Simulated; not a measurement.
# Rh2P, PBEsol with spin-orbit coupling: a self-consistent calculation at fixed positions

Program: an electronic-structure code (development build), plane waves with its own PAW datasets. The cell is strained, with displaced atoms. It was generated, and needn't be a real material.

## Input

Lengths are in Å, energies in eV and positions fractional. Keys for the starting density, mixing and convergence are left out.

```yaml
crystal:
  lattice:
    - [-0.007502, 2.758503, 2.75865]
    - [2.763321, 0.011962, 2.739185]
    - [2.784128, 2.759845, -0.008844]
  atoms:
    - { symbol: Rh, position: [0.259977, 0.30919, 0.236581], spin: 1, spin_axis: [0.7102, 0.704, -0.00226] }
    - { symbol: Rh, position: [0.71115, 0.77706, 0.752724], spin: 1, spin_axis: [0.7102, 0.704, -0.00226] }
    - { symbol: P, position: [0.975767, 0.064442, 0.951234] }
kpoints:
  mp_grid: { grid: [6, 6, 6], shift: [0.0, 0.0, 0.0] }
magnetization:
  noncollinear: true
  spin_orbit: true
scf:
  occupations: { method: fermi_dirac }
hamiltonian:
  pseudopotentials: { kind: paw_fr }
  xc: pbesol
basis:
  ecutwfc: 420
```

## Result

- Free energy: -13423.0574 eV per cell, -4474.3525 eV per atom (its zero depends on the PAW datasets)
- Energy extrapolated to zero smearing: -13423.0365 eV per cell
- Valence electrons: 39
- k-points at the start of the run: 216
- Spin: spinor wavefunctions, with every site's spin moment under 0.01 μB

Electrons near each atom are the smooth valence density's integral over a sphere (radii in Å: Rh 1.40, P 1.39). The spheres may overlap, only waves up to 11 Å⁻¹ are summed, and the values aren't ionic charges.

| Atom | Electrons |
|---|---|
| Rh 1 | 16.67 |
| Rh 2 | 16.66 |
| P 3 | 5.53 |

Long-wave Fourier components of the smooth valence density, as the integral over the cell of the density times exp(-iG·r), in electrons:

| h k l | d, Å | Re | Im |
|---|---|---|---|
| 0 0 1 | 3.200 | 3.01 | 0.62 |
| 1 0 0 | 3.198 | -1.51 | -0.02 |
| 1 1 1 | 3.187 | 6.44 | -0.57 |
| 0 1 0 | 3.168 | -0.43 | -0.15 |
| 0 1 1 | 2.777 | -17.9 | 4.56 |
| 1 1 0 | 2.753 | -17.5 | 3.06 |
| 1 0 1 | 2.753 | -18.3 | -1.76 |
| 1 0 -1 | 1.965 | 12.9 | 0.68 |
| 1 1 2 | 1.960 | 12.9 | -1.33 |
| 2 1 1 | 1.951 | 12.2 | -0.61 |
| 1 -1 0 | 1.951 | 12.1 | 4.63 |
| 1 2 1 | 1.945 | 11.3 | -5.00 |
| 0 1 -1 | 1.943 | 12.1 | -3.92 |
| 0 1 2 | 1.679 | -0.15 | 0.01 |

This state isn't known to be the ground state.
